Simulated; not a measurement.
# Si4F4Cl8, PBE: a self-consistent calculation at fixed positions

Program: an electronic-structure code (development build), plane waves with its own PAW datasets. The cell is a known structure type with other elements put in, then strained and with its atoms displaced. It was generated, and needn't be a real material.

## Input

Lengths are in Å, energies in eV and positions fractional. Keys for the starting density, mixing and convergence are left out.

```yaml
crystal:
  lattice:
    - [5.741208, -0.027862, -0.173997]
    - [-0.029014, 5.878707, 0.016964]
    - [-0.245872, 0.02302, 8.319015]
  atoms:
    - { symbol: Si, position: [0.191454, 0.592925, 0.165218] }
    - { symbol: Si, position: [0.300308, 0.413039, 0.670274] }
    - { symbol: Si, position: [0.716581, 0.875055, 0.824894] }
    - { symbol: Si, position: [0.75244, 0.100976, 0.324235] }
    - { symbol: F, position: [0.382746, 0.357536, 0.091324] }
    - { symbol: F, position: [0.137176, 0.664171, 0.586721] }
    - { symbol: F, position: [0.846621, 0.182413, 0.900064] }
    - { symbol: F, position: [0.680389, 0.808168, 0.426144] }
    - { symbol: Cl, position: [0.946922, 0.436346, 0.232038] }
    - { symbol: Cl, position: [0.544247, 0.545304, 0.721357] }
    - { symbol: Cl, position: [0.452401, 0.045267, 0.770783] }
    - { symbol: Cl, position: [0.06191, 0.955409, 0.258417] }
    - { symbol: Cl, position: [0.101789, 0.672898, 0.945488] }
    - { symbol: Cl, position: [0.392606, 0.329152, 0.451846] }
    - { symbol: Cl, position: [0.62911, 0.81782, 0.056871] }
    - { symbol: Cl, position: [0.915305, 0.181389, 0.556697] }
kpoints:
  mp_grid: { grid: [3, 3, 2], shift: [0.5, 0.0, 0.5] }
magnetization:
  spin_polarized: false
scf:
  occupations: { method: fermi_dirac }
  lower_state_search: "off"
hamiltonian:
  pseudopotentials: { kind: paw }
  xc: pbe
basis:
  ecutwfc: 420
```

## Result

- Free energy: -14409.5550 eV per cell, -900.5972 eV per atom (its zero depends on the PAW datasets)
- Energy extrapolated to zero smearing: -14409.5183 eV per cell
- Valence electrons: 100
- k-points at the start of the run: 9
- Spin: not polarised

Electrons near each atom are the smooth valence density's integral over a sphere (radii in Å: Si 1.40, F 0.96, Cl 1.28). The spheres may overlap, only waves up to 11 Å⁻¹ are summed, and the values aren't ionic charges.

| Atom | Electrons |
|---|---|
| Si 1 | 4.71 |
| Si 2 | 5.19 |
| Si 3 | 4.24 |
| Si 4 | 3.63 |
| F 5 | 6.65 |
| F 6 | 6.67 |
| F 7 | 6.64 |
| F 8 | 6.65 |
| Cl 9 | 6.60 |
| Cl 10 | 6.78 |
| Cl 11 | 6.54 |
| Cl 12 | 6.37 |
| Cl 13 | 6.43 |
| Cl 14 | 6.42 |
| Cl 15 | 6.37 |
| Cl 16 | 6.30 |

Long-wave Fourier components of the smooth valence density, as its integral over the cell times exp(-iG·r), in electrons:

| h k l | d, Å | Re | Im |
|---|---|---|---|
| 0 0 1 | 8.308 | -0.62 | 0.95 |
| 0 1 0 | 5.878 | -3.17 | 0.38 |
| 1 0 0 | 5.733 | 0.91 | 1.94 |
| 1 0 -1 | 4.856 | -0.96 | 8.86 |
| 0 1 1 | 4.811 | 0.18 | 1.01 |
| 0 1 -1 | 4.787 | 0.37 | -0.05 |
| 1 0 1 | 4.592 | -0.78 | -6.98 |
| 0 0 2 | 4.154 | 3.77 | -2.07 |
| 1 -1 0 | 4.124 | 2.17 | 13.0 |
| 1 1 0 | 4.085 | 0.83 | 15.2 |
| 1 -1 -1 | 3.765 | -2.97 | 7.91 |
| 1 1 -1 | 3.724 | -0.53 | -5.73 |
| 1 -1 1 | 3.627 | -5.50 | -8.28 |
| 1 1 1 | 3.611 | 0.10 | 6.89 |

This state isn't known to be the ground state.
